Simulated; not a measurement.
# Er2O8Lu2, PBE: a self-consistent calculation at fixed positions

Program: an electronic-structure code (development build), plane waves with its own PAW datasets. The cell is a known structure type with other elements put in, then strained and with its atoms displaced. It was generated, and needn't be a real material.

## Input

Lengths are in Å, energies in eV and positions fractional. Keys for the starting density, mixing and convergence are left out.

```yaml
crystal:
  lattice:
    - [-3.472458, 3.37372, 3.707289]
    - [3.463069, -3.42977, 3.751834]
    - [3.390064, 3.348312, -3.760675]
  atoms:
    - { symbol: Er, position: [0.26586, 0.249742, 0.041247] }
    - { symbol: Er, position: [0.708357, 0.72337, 0.984483] }
    - { symbol: O, position: [0.273489, 0.528401, 0.346494] }
    - { symbol: O, position: [0.714429, 0.446767, 0.671288] }
    - { symbol: O, position: [0.7759, 0.073571, 0.334667] }
    - { symbol: O, position: [0.252386, 0.944533, 0.735123] }
    - { symbol: O, position: [0.183877, 0.989447, 0.198212] }
    - { symbol: O, position: [0.299575, 0.5002, 0.831001] }
    - { symbol: O, position: [0.768334, 0.986662, 0.769919] }
    - { symbol: O, position: [0.741856, 0.484555, 0.207836] }
    - { symbol: Lu, position: [0.516929, 0.011984, 0.46503] }
    - { symbol: Lu, position: [0.023921, 0.480128, 0.495241] }
kpoints:
  mp_grid: { grid: [4, 4, 4], shift: [0.5, 0.0, 0.5] }
magnetization:
  spin_polarized: false
scf:
  occupations: { method: fermi_dirac }
  lower_state_search: "off"
hamiltonian:
  pseudopotentials: { kind: paw }
  xc: pbe
basis:
  ecutwfc: 420
```

## Result

- Free energy: -58183.8385 eV per cell, -4848.6532 eV per atom (its zero depends on the PAW datasets)
- Energy extrapolated to zero smearing: -58183.2842 eV per cell
- Valence electrons: 142
- k-points at the start of the run: 32
- Spin: not polarised

Electrons near each atom are the smooth valence density's integral over a sphere (radii in Å: Er 1.40, O 0.95, Lu 1.40). The spheres may overlap, only waves up to 11 Å⁻¹ are summed, and the values aren't ionic charges.

| Atom | Electrons |
|---|---|
| Er 1 | 20.31 |
| Er 2 | 20.19 |
| O 3 | 5.68 |
| O 4 | 5.61 |
| O 5 | 5.71 |
| O 6 | 5.52 |
| O 7 | 5.66 |
| O 8 | 5.68 |
| O 9 | 5.57 |
| O 10 | 5.64 |
| Lu 11 | 23.48 |
| Lu 12 | 23.55 |

Long-wave Fourier components of the smooth valence density, as its integral over the cell times exp(-iG·r), in electrons:

| h k l | d, Å | Re | Im |
|---|---|---|---|
| 1 0 -1 | 5.053 | -1.04 | -2.81 |
| 0 1 0 | 5.039 | -3.42 | -5.65 |
| 0 1 -1 | 5.031 | 7.39 | 8.69 |
| 1 0 0 | 4.954 | -6.94 | -0.84 |
| 1 -1 0 | 4.857 | -5.13 | 6.32 |
| 0 0 1 | 4.741 | -8.45 | -7.23 |
| 1 1 -1 | 3.729 | 5.49 | -17.3 |
| 1 -1 -1 | 3.426 | 69.9 | -10.1 |
| 1 -1 1 | 3.360 | 66.6 | -5.72 |
| 0 2 -1 | 2.971 | -51.9 | -3.49 |
| 1 1 -2 | 2.950 | -44.9 | 4.53 |
| 2 0 -1 | 2.945 | -53.4 | 6.63 |
| 1 1 0 | 2.913 | -48.6 | -0.73 |
| 1 -2 0 | 2.853 | -2.28 | -7.65 |

This state isn't known to be the ground state.
